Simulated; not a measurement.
# BaH2, r2SCAN: a self-consistent calculation at fixed positions

Program: an electronic-structure code (development build), plane waves with its own PAW datasets. The cell is a known structure type with other elements put in, at an estimated volume. It was generated, and needn't be a real material.

## Input

Lengths are in Å, energies in eV and positions fractional. Keys for the starting density, mixing and convergence are left out.

```yaml
crystal:
  lattice:
    - [0.0, 2.839232, 2.839232]
    - [2.839232, 0.0, 2.839232]
    - [2.839232, 2.839232, 0.0]
  atoms:
    - { symbol: Ba, position: [0.0, 0.0, 0.0] }
    - { symbol: H, position: [0.25, 0.25, 0.25] }
    - { symbol: H, position: [0.75, 0.75, 0.75] }
kpoints:
  mp_grid: { grid: [6, 6, 6], shift: [0.0, 0.0, 0.0] }
magnetization:
  spin_polarized: false
scf:
  occupations: { method: methfessel_paxton, width: 0.2111 }
  lower_state_search: "off"
hamiltonian:
  pseudopotentials: { kind: paw }
  xc: r2scan
basis:
  ecutwfc: 500
```

## Result

- Free energy: -5997.3944 eV per cell, -1999.1315 eV per atom (its zero depends on the PAW datasets)
- Energy extrapolated to zero smearing: -5997.3945 eV per cell
- Valence electrons: 12
- k-points at the start of the run: 16
- Spin: not polarised

Electrons near each atom are the smooth valence density's integral over a sphere (radii in Å: Ba 1.40, H 0.66). The spheres may overlap, only waves up to 11 Å⁻¹ are summed, and the values aren't ionic charges.

| Atom | Electrons |
|---|---|
| Ba 1 | 7.47 |
| H 2 | 0.71 |
| H 3 | 0.71 |

Long-wave Fourier components of the smooth valence density, as the integral over the cell of the density times exp(-iG·r), in electrons:

| h k l | d, Å | Re | Im |
|---|---|---|---|
| 0 1 0 | 3.279 | 4.11 | 0.00 |
| 1 0 0 | 3.279 | 4.11 | 0.00 |
| 1 1 1 | 3.279 | 4.11 | 0.00 |
| 0 0 1 | 3.279 | 4.11 | 0.00 |
| 0 1 1 | 2.839 | 1.38 | 0.00 |
| 1 0 1 | 2.839 | 1.38 | 0.00 |
| 1 1 0 | 2.839 | 1.38 | 0.00 |
| 0 1 -1 | 2.008 | 2.06 | 0.00 |
| 1 0 -1 | 2.008 | 2.06 | 0.00 |
| 1 1 2 | 2.008 | 2.06 | 0.00 |
| 1 2 1 | 2.008 | 2.06 | 0.00 |
| 1 -1 0 | 2.008 | 2.06 | 0.00 |
| 2 1 1 | 2.008 | 2.06 | 0.00 |
| 0 1 2 | 1.712 | 0.21 | 0.00 |

This state isn't known to be the ground state.
